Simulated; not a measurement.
# Cu2Te4Ga2Al4Eu2, r2SCAN: a self-consistent calculation at fixed positions

Program: an electronic-structure code (development build), plane waves with its own PAW datasets. The cell is a stack of two films. It was generated, and needn't be a real material.

## Input

Lengths are in Å, energies in eV and positions fractional. Keys for the starting density, mixing and convergence are left out.

```yaml
crystal:
  lattice:
    - [6.423958, 0.02041, 0.052115]
    - [2.606818, -5.236069, 0.123747]
    - [0.087421, -0.214874, 11.011763]
  atoms:
    - { symbol: Cu, position: [0.189986, 0.600191, 0.25389] }
    - { symbol: Cu, position: [0.586666, 0.879573, 0.101777] }
    - { symbol: Te, position: [0.061988, 0.879771, 0.464438] }
    - { symbol: Te, position: [0.263228, 0.800826, 0.038763] }
    - { symbol: Te, position: [0.897226, 0.478236, 0.18656] }
    - { symbol: Te, position: [0.467094, 0.202256, 0.323664] }
    - { symbol: Ga, position: [0.376178, 0.982051, 0.536234] }
    - { symbol: Ga, position: [0.77895, 0.274042, 0.397123] }
    - { symbol: Al, position: [0.538655, 0.535933, 0.681706] }
    - { symbol: Al, position: [0.04847, 0.505634, 0.666329] }
    - { symbol: Al, position: [0.523313, 0.040261, 0.67599] }
    - { symbol: Al, position: [0.710709, 0.698566, 0.846718] }
    - { symbol: Eu, position: [0.040958, 0.046679, 0.820556] }
    - { symbol: Eu, position: [0.387738, 0.374465, 0.905077] }
kpoints:
  mp_grid: { grid: [3, 4, 2], shift: [0.0, 0.5, 0.0] }
magnetization:
  spin_polarized: false
scf:
  occupations: { method: fermi_dirac, width: 0.0234 }
  lower_state_search: standard
hamiltonian:
  pseudopotentials: { kind: paw }
  xc: r2scan
basis:
  ecutwfc: 500
```

## Result

- Free energy: -68526.4834 eV per cell, -4894.7488 eV per atom (its zero depends on the PAW datasets)
- Energy extrapolated to zero smearing: -68526.4709 eV per cell
- Valence electrons: 174
- k-points at the start of the run: 12
- Spin: not polarised

Electrons near each atom are the smooth valence density's integral over a sphere (radii in Å: Cu 1.40, Te 1.40, Ga 1.40, Al 1.40, Eu 1.40). The spheres may overlap, only waves up to 11 Å⁻¹ are summed, and the values aren't ionic charges.

| Atom | Electrons |
|---|---|
| Cu 1 | 18.72 |
| Cu 2 | 18.48 |
| Te 3 | 14.30 |
| Te 4 | 14.38 |
| Te 5 | 14.20 |
| Te 6 | 14.30 |
| Ga 7 | 12.41 |
| Ga 8 | 12.26 |
| Al 9 | 1.95 |
| Al 10 | 1.78 |
| Al 11 | 2.54 |
| Al 12 | 1.96 |
| Eu 13 | 14.74 |
| Eu 14 | 14.81 |

Long-wave Fourier components of the smooth valence density, as its integral over the cell times exp(-iG·r), in electrons:

| h k l | d, Å | Re | Im |
|---|---|---|---|
| 0 0 1 | 11.004 | 9.34 | -36.3 |
| 1 0 0 | 5.760 | -5.31 | -27.9 |
| 0 0 2 | 5.502 | -0.30 | 11.6 |
| 0 1 0 | 5.241 | 13.7 | 7.52 |
| 1 1 0 | 5.184 | 8.95 | 8.20 |
| 1 0 -1 | 5.109 | -16.1 | -7.62 |
| 1 0 1 | 5.097 | -6.29 | -2.23 |
| 0 1 1 | 4.806 | -2.78 | 35.6 |
| 1 1 1 | 4.756 | 4.55 | 11.8 |
| 0 1 -1 | 4.662 | -22.3 | -3.08 |
| 1 1 -1 | 4.626 | -24.6 | -16.8 |
| 1 0 -2 | 3.985 | -24.0 | -14.3 |
| 1 0 2 | 3.973 | -8.71 | 3.80 |
| 0 1 2 | 3.871 | 70.9 | 11.3 |

This state isn't known to be the ground state.
